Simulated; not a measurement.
# Gd2B2Br2, BLYP: a self-consistent calculation at fixed positions

Program: an electronic-structure code (development build), plane waves with its own PAW datasets. The cell is a known structure type with other elements put in, at an estimated volume. It was generated, and needn't be a real material.

## Input

Lengths are in Å, energies in eV and positions fractional. Keys for the starting density, mixing and convergence are left out.

```yaml
crystal:
  lattice:
    - [3.85575279, 0.0, 0.0]
    - [0.0, 3.85575279, 0.0]
    - [0.0, 0.0, 7.87560079]
  atoms:
    - { symbol: Gd, position: [0.0, 0.5, 0.145] }
    - { symbol: Gd, position: [0.5, 0.0, 0.855] }
    - { symbol: B, position: [0.0, 0.0, 0.0] }
    - { symbol: B, position: [0.5, 0.5, 0.0] }
    - { symbol: Br, position: [0.0, 0.5, 0.66] }
    - { symbol: Br, position: [0.5, 0.0, 0.34] }
kpoints:
  mp_grid: { grid: [5, 5, 3], shift: [0.0, 0.0, 0.5] }
magnetization:
  spin_polarized: false
scf:
  occupations: { method: gaussian, width: 0.1193 }
  lower_state_search: "off"
hamiltonian:
  pseudopotentials: { kind: paw }
  xc: blyp
basis:
  ecutwfc: 420
```

## Result

- Free energy: -24595.2362 eV per cell, -4099.2060 eV per atom (its zero depends on the PAW datasets)
- Energy extrapolated to zero smearing: -24595.1414 eV per cell
- Valence electrons: 56
- k-points at the start of the run: 12
- Spin: not polarised

Electrons near each atom are the smooth valence density's integral over a sphere (radii in Å: Gd 1.40, B 1.15, Br 1.40). The spheres may overlap, only waves up to 11 Å⁻¹ are summed, and the values aren't ionic charges.

| Atom | Electrons |
|---|---|
| Gd 1 | 16.33 |
| Gd 2 | 16.33 |
| B 3 | 2.99 |
| B 4 | 2.99 |
| Br 5 | 6.09 |
| Br 6 | 6.09 |

Long-wave Fourier components of the smooth valence density, as its integral over the cell times exp(-iG·r), in electrons:

| h k l | d, Å | Re | Im |
|---|---|---|---|
| 0 0 1 | 7.876 | 18.9 | 0.00 |
| 0 0 2 | 3.938 | -5.63 | 0.00 |
| 0 1 1 | 3.463 | 0.00 | 12.4 |
| 0 1 -1 | 3.463 | 0.00 | -12.4 |
| 1 0 1 | 3.463 | 0.00 | -12.4 |
| 1 0 -1 | 3.463 | 0.00 | 12.4 |
| 0 1 2 | 2.755 | 0.00 | 23.3 |
| 0 1 -2 | 2.755 | 0.00 | -23.3 |
| 1 0 2 | 2.755 | 0.00 | -23.3 |
| 1 0 -2 | 2.755 | 0.00 | 23.3 |
| 1 1 0 | 2.726 | -21.5 | 0.00 |
| 1 -1 0 | 2.726 | -21.5 | 0.00 |
| 0 0 3 | 2.625 | -10.4 | 0.00 |
| 1 1 1 | 2.576 | -6.81 | 0.00 |

A later search on this cell and these settings reached a state 3.5 meV per atom lower, so the state above isn't the ground state.
